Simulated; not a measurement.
# Pt4As8, LDA: a self-consistent calculation at fixed positions

Program: an electronic-structure code (development build), plane waves with its own PAW datasets. The cell matches entry 5910121 of the Crystallography Open Database, at 1.045 times its volume per atom.

## Input

Lengths are in Å, energies in eV and positions fractional. Keys for the starting density, mixing and convergence are left out.

```yaml
crystal:
  lattice:
    - [6.03733913, 0.0, 0.0]
    - [0.0, 6.03733913, 0.0]
    - [0.0, 0.0, 6.03733913]
  atoms:
    - { symbol: Pt, position: [0.0, 0.0, 0.0] }
    - { symbol: Pt, position: [0.5, 0.0, 0.5] }
    - { symbol: Pt, position: [0.5, 0.5, 0.0] }
    - { symbol: Pt, position: [0.0, 0.5, 0.5] }
    - { symbol: As, position: [0.384, 0.384, 0.384] }
    - { symbol: As, position: [0.116, 0.616, 0.884] }
    - { symbol: As, position: [0.884, 0.116, 0.616] }
    - { symbol: As, position: [0.616, 0.884, 0.116] }
    - { symbol: As, position: [0.616, 0.616, 0.616] }
    - { symbol: As, position: [0.884, 0.384, 0.116] }
    - { symbol: As, position: [0.116, 0.884, 0.384] }
    - { symbol: As, position: [0.384, 0.116, 0.884] }
kpoints:
  mp_grid: { grid: [3, 3, 3], shift: [0.0, 0.0, 0.0] }
magnetization:
  spin_polarized: false
scf:
  occupations: { method: methfessel_paxton, width: 0.1341 }
  lower_state_search: "off"
hamiltonian:
  pseudopotentials: { kind: paw }
  xc: lda
basis:
  ecutwfc: 420
```

## Result

- Free energy: -87175.7705 eV per cell, -7264.6475 eV per atom (its zero depends on the PAW datasets)
- Energy extrapolated to zero smearing: -87175.7718 eV per cell
- Valence electrons: 192
- k-points at the start of the run: 4
- Spin: not polarised

Electrons near each atom are the smooth valence density's integral over a sphere (radii in Å: Pt 1.40, As 1.40). The spheres may overlap, only waves up to 11 Å⁻¹ are summed, and the values aren't ionic charges.

| Atom | Electrons |
|---|---|
| Pt 1 | 17.21 |
| Pt 2 | 17.21 |
| Pt 3 | 17.21 |
| Pt 4 | 17.21 |
| As 5 | 14.23 |
| As 6 | 14.23 |
| As 7 | 14.23 |
| As 8 | 14.23 |
| As 9 | 14.23 |
| As 10 | 14.23 |
| As 11 | 14.23 |
| As 12 | 14.23 |

Long-wave Fourier components of the smooth valence density, as its integral over the cell times exp(-iG·r), in electrons:

| h k l | d, Å | Re | Im |
|---|---|---|---|
| 1 1 1 | 3.486 | 12.6 | 0.00 |
| 1 1 -1 | 3.486 | 12.6 | 0.00 |
| 1 -1 1 | 3.486 | 12.6 | 0.00 |
| 1 -1 -1 | 3.486 | 12.6 | 0.00 |
| 0 0 2 | 3.019 | 52.7 | 0.00 |
| 0 2 0 | 3.019 | 52.7 | 0.00 |
| 2 0 0 | 3.019 | 52.7 | 0.00 |
| 0 2 1 | 2.700 | 49.2 | 0.00 |
| 0 2 -1 | 2.700 | -49.2 | 0.00 |
| 1 0 2 | 2.700 | 49.2 | 0.00 |
| 1 0 -2 | 2.700 | -49.2 | 0.00 |
| 2 1 0 | 2.700 | 49.2 | 0.00 |
| 2 -1 0 | 2.700 | -49.2 | 0.00 |
| 1 2 1 | 2.465 | -34.2 | 0.00 |

This state isn't known to be the ground state.
